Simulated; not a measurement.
# Mo2Br6, PBE: a self-consistent calculation at fixed positions

Program: an electronic-structure code (development build), plane waves with its own PAW datasets. The cell is a known structure type with other elements put in, then strained and with its atoms displaced. It was generated, and needn't be a real material.

## Input

Lengths are in Å, energies in eV and positions fractional. Keys for the starting density, mixing and convergence are left out.

```yaml
crystal:
  lattice:
    - [3.083011, 4.903111, -0.095954]
    - [3.23762, -4.999763, -0.080066]
    - [4.459122, -0.055779, -6.283557]
  atoms:
    - { symbol: Mo, position: [0.209185, 0.886902, 0.006257] }
    - { symbol: Mo, position: [0.901261, 0.1808, 0.994463] }
    - { symbol: Br, position: [0.670207, 0.274918, 0.79581] }
    - { symbol: Br, position: [0.63717, 0.29427, 0.223379] }
    - { symbol: Br, position: [0.349985, 0.638749, 0.239681] }
    - { symbol: Br, position: [0.35095, 0.64037, 0.789613] }
    - { symbol: Br, position: [0.073646, 0.054144, 0.693541] }
    - { symbol: Br, position: [0.909008, 0.936302, 0.344278] }
kpoints:
  mp_grid: { grid: [4, 4, 3], shift: [0.5, 0.5, 0.5] }
magnetization:
  spin_polarized: false
scf:
  occupations: { method: fermi_dirac }
  lower_state_search: "off"
hamiltonian:
  pseudopotentials: { kind: paw }
  xc: pbe
basis:
  ecutwfc: 420
```

## Result

- Free energy: -26611.6260 eV per cell, -3326.4533 eV per atom (its zero depends on the PAW datasets)
- Energy extrapolated to zero smearing: -26611.4972 eV per cell
- Valence electrons: 70
- k-points at the start of the run: 24
- Spin: not polarised

Electrons near each atom are the smooth valence density's integral over a sphere (radii in Å: Mo 1.40, Br 1.40). The spheres may overlap, only waves up to 11 Å⁻¹ are summed, and the values aren't ionic charges.

| Atom | Electrons |
|---|---|
| Mo 1 | 12.70 |
| Mo 2 | 12.80 |
| Br 3 | 6.53 |
| Br 4 | 6.18 |
| Br 5 | 6.15 |
| Br 6 | 6.25 |
| Br 7 | 6.07 |
| Br 8 | 6.07 |

Long-wave Fourier components of the smooth valence density, as its integral over the cell times exp(-iG·r), in electrons:

| h k l | d, Å | Re | Im |
|---|---|---|---|
| 0 0 1 | 6.157 | 22.9 | 0.12 |
| 0 1 1 | 5.258 | 11.3 | -3.19 |
| 1 0 1 | 5.125 | 8.87 | -2.39 |
| 1 -1 0 | 4.950 | -5.94 | 3.62 |
| 0 1 0 | 4.550 | 13.1 | -4.38 |
| 1 0 0 | 4.450 | 8.36 | -3.52 |
| 1 -1 1 | 3.866 | -11.5 | 0.37 |
| 1 -1 -1 | 3.849 | -10.5 | 0.74 |
| 0 1 2 | 3.608 | 11.1 | -0.94 |
| 1 0 2 | 3.571 | 9.79 | -2.51 |
| 0 0 2 | 3.079 | 1.60 | 2.57 |
| 1 1 1 | 3.074 | 18.0 | -8.14 |
| 1 1 2 | 3.048 | -3.09 | -8.26 |
| 0 1 -1 | 2.972 | 3.61 | -3.53 |

This state isn't known to be the ground state.
